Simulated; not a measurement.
# H2Cu3Br2O4, LDA: a self-consistent calculation at fixed positions

Program: an electronic-structure code (development build), plane waves with its own PAW datasets. The cell is a known structure type with other elements put in, then strained and with its atoms displaced. It was generated, and needn't be a real material.

## Input

Lengths are in Å, energies in eV and positions fractional. Keys for the starting density, mixing and convergence are left out.

```yaml
crystal:
  lattice:
    - [-0.003242, 4.950249, 0.051776]
    - [5.150215, -0.003242, -0.081795]
    - [2.680965, 2.40547, -6.409865]
  atoms:
    - { symbol: H, position: [0.327892, 0.374513, 0.27842] }
    - { symbol: H, position: [0.596308, 0.642357, 0.729165] }
    - { symbol: Cu, position: [0.499288, 0.009299, 0.00152] }
    - { symbol: Cu, position: [0.020824, 0.491768, 0.978768] }
    - { symbol: Cu, position: [0.983844, 0.999547, 0.000324] }
    - { symbol: Br, position: [0.752748, 0.255051, 0.512276] }
    - { symbol: Br, position: [0.220363, 0.737705, 0.505371] }
    - { symbol: O, position: [0.236299, 0.254874, 0.008925] }
    - { symbol: O, position: [0.248721, 0.738095, 0.010606] }
    - { symbol: O, position: [0.733055, 0.73941, 0.996611] }
    - { symbol: O, position: [0.741065, 0.264117, 0.006455] }
kpoints:
  mp_grid: { grid: [4, 4, 3], shift: [0.5, 0.0, 0.0] }
magnetization:
  spin_polarized: false
scf:
  occupations: { method: fermi_dirac }
  lower_state_search: "off"
hamiltonian:
  pseudopotentials: { kind: paw }
  xc: lda
basis:
  ecutwfc: 420
```

## Result

- Free energy: -27293.1188 eV per cell, -2481.1926 eV per atom (its zero depends on the PAW datasets)
- Energy extrapolated to zero smearing: -27293.0098 eV per cell
- Valence electrons: 97
- k-points at the start of the run: 24
- Spin: not polarised

Electrons near each atom are the smooth valence density's integral over a sphere (radii in Å: H 0.66, Cu 1.40, Br 1.40, O 0.95). The spheres may overlap, only waves up to 11 Å⁻¹ are summed, and the values aren't ionic charges.

| Atom | Electrons |
|---|---|
| H 1 | 0.30 |
| H 2 | 0.31 |
| Cu 3 | 20.04 |
| Cu 4 | 20.67 |
| Cu 5 | 19.92 |
| Br 6 | 5.83 |
| Br 7 | 5.84 |
| O 8 | 5.81 |
| O 9 | 5.62 |
| O 10 | 5.62 |
| O 11 | 5.74 |

Long-wave Fourier components of the smooth valence density, as its integral over the cell times exp(-iG·r), in electrons:

| h k l | d, Å | Re | Im |
|---|---|---|---|
| 0 0 1 | 6.391 | 63.4 | 1.97 |
| 0 1 1 | 4.830 | 15.2 | -4.11 |
| 0 1 0 | 4.722 | 13.8 | -1.75 |
| 1 0 0 | 4.649 | 16.1 | -0.67 |
| 1 0 1 | 4.583 | 13.5 | 1.54 |
| 1 -1 0 | 3.569 | -21.5 | 3.62 |
| 1 1 1 | 3.567 | -21.5 | 0.32 |
| 0 1 2 | 3.336 | 14.3 | -5.85 |
| 1 0 -1 | 3.263 | 14.7 | -2.37 |
| 0 1 -1 | 3.231 | 15.0 | 0.46 |
| 1 0 2 | 3.196 | 15.0 | 3.73 |
| 0 0 2 | 3.196 | 67.2 | 1.58 |
| 1 -1 -1 | 3.168 | -8.00 | 5.69 |
| 1 1 2 | 3.124 | -8.58 | -1.70 |

This state isn't known to be the ground state.
